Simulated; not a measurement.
# La3S8Cu4, r2SCAN: a self-consistent calculation at fixed positions

Program: an electronic-structure code (development build), plane waves with its own PAW datasets. The cell is a crystal's, with a point defect. It was generated, and needn't be a real material.

## Input

Lengths are in Å, energies in eV and positions fractional. Keys for the starting density, mixing and convergence are left out.

```yaml
crystal:
  lattice:
    - [6.629773, 0.002836, 0.009273]
    - [0.003133, 7.37329, 0.029534]
    - [-1.044075, 0.027204, 6.94401]
  atoms:
    - { symbol: La, position: [0.832398, 0.029645, 0.170943] }
    - { symbol: La, position: [0.202654, 0.575022, 0.299218] }
    - { symbol: La, position: [0.809259, 0.45613, 0.699154] }
    - { symbol: S, position: [0.412465, 0.626196, 0.727481] }
    - { symbol: S, position: [0.567085, 0.108255, 0.780119] }
    - { symbol: S, position: [0.582322, 0.385537, 0.277628] }
    - { symbol: S, position: [0.403935, 0.90727, 0.206055] }
    - { symbol: Cu, position: [0.390442, 0.142889, 0.443843] }
    - { symbol: Cu, position: [0.581395, 0.651495, 0.076257] }
    - { symbol: Cu, position: [0.630385, 0.869243, 0.571641] }
    - { symbol: Cu, position: [0.418824, 0.350138, 0.920859] }
    - { symbol: S, position: [0.102996, 0.244481, 0.512933] }
    - { symbol: S, position: [0.91145, 0.722581, 0.99559] }
    - { symbol: S, position: [0.919368, 0.768443, 0.487907] }
    - { symbol: S, position: [0.05984, 0.260168, 0.99846] }
kpoints:
  mp_grid: { grid: [3, 3, 3], shift: [0.5, 0.5, 0.5] }
magnetization:
  spin_polarized: false
scf:
  occupations: { method: cold, width: 0.0224 }
  lower_state_search: "off"
hamiltonian:
  pseudopotentials: { kind: paw }
  xc: r2scan
basis:
  ecutwfc: 500
```

## Result

- Free energy: -52582.6471 eV per cell, -3505.5098 eV per atom (its zero depends on the PAW datasets)
- Energy extrapolated to zero smearing: -52582.6473 eV per cell
- Valence electrons: 157
- k-points at the start of the run: 14
- Spin: not polarised

Electrons near each atom are the smooth valence density's integral over a sphere (radii in Å: La 1.40, S 1.32, Cu 1.40). The spheres may overlap, only waves up to 11 Å⁻¹ are summed, and the values aren't ionic charges.

| Atom | Electrons |
|---|---|
| La 1 | 8.17 |
| La 2 | 8.14 |
| La 3 | 8.13 |
| S 4 | 5.27 |
| S 5 | 5.30 |
| S 6 | 5.34 |
| S 7 | 5.29 |
| Cu 8 | 18.55 |
| Cu 9 | 18.47 |
| Cu 10 | 18.46 |
| Cu 11 | 18.38 |
| S 12 | 5.34 |
| S 13 | 5.43 |
| S 14 | 5.41 |
| S 15 | 5.34 |

Long-wave Fourier components of the smooth valence density, as its integral over the cell times exp(-iG·r), in electrons:

| h k l | d, Å | Re | Im |
|---|---|---|---|
| 0 1 0 | 7.373 | -4.89 | -0.99 |
| 0 0 1 | 6.945 | -1.66 | -5.37 |
| 1 0 0 | 6.557 | -46.9 | 8.10 |
| 1 0 -1 | 5.163 | 5.03 | 6.67 |
| 0 1 1 | 5.076 | -23.0 | -4.90 |
| 0 1 -1 | 5.035 | -35.9 | 6.12 |
| 1 1 0 | 4.905 | -28.7 | 8.10 |
| 1 -1 0 | 4.895 | 27.6 | 5.02 |
| 1 0 1 | 4.452 | -10.5 | -0.78 |
| 1 -1 -1 | 4.238 | 23.2 | 4.73 |
| 1 1 -1 | 4.221 | 35.3 | 4.45 |
| 1 1 1 | 3.822 | 27.6 | -8.81 |
| 1 -1 1 | 3.800 | 23.4 | 2.92 |
| 0 2 0 | 3.687 | -13.3 | -3.33 |

This state isn't known to be the ground state.
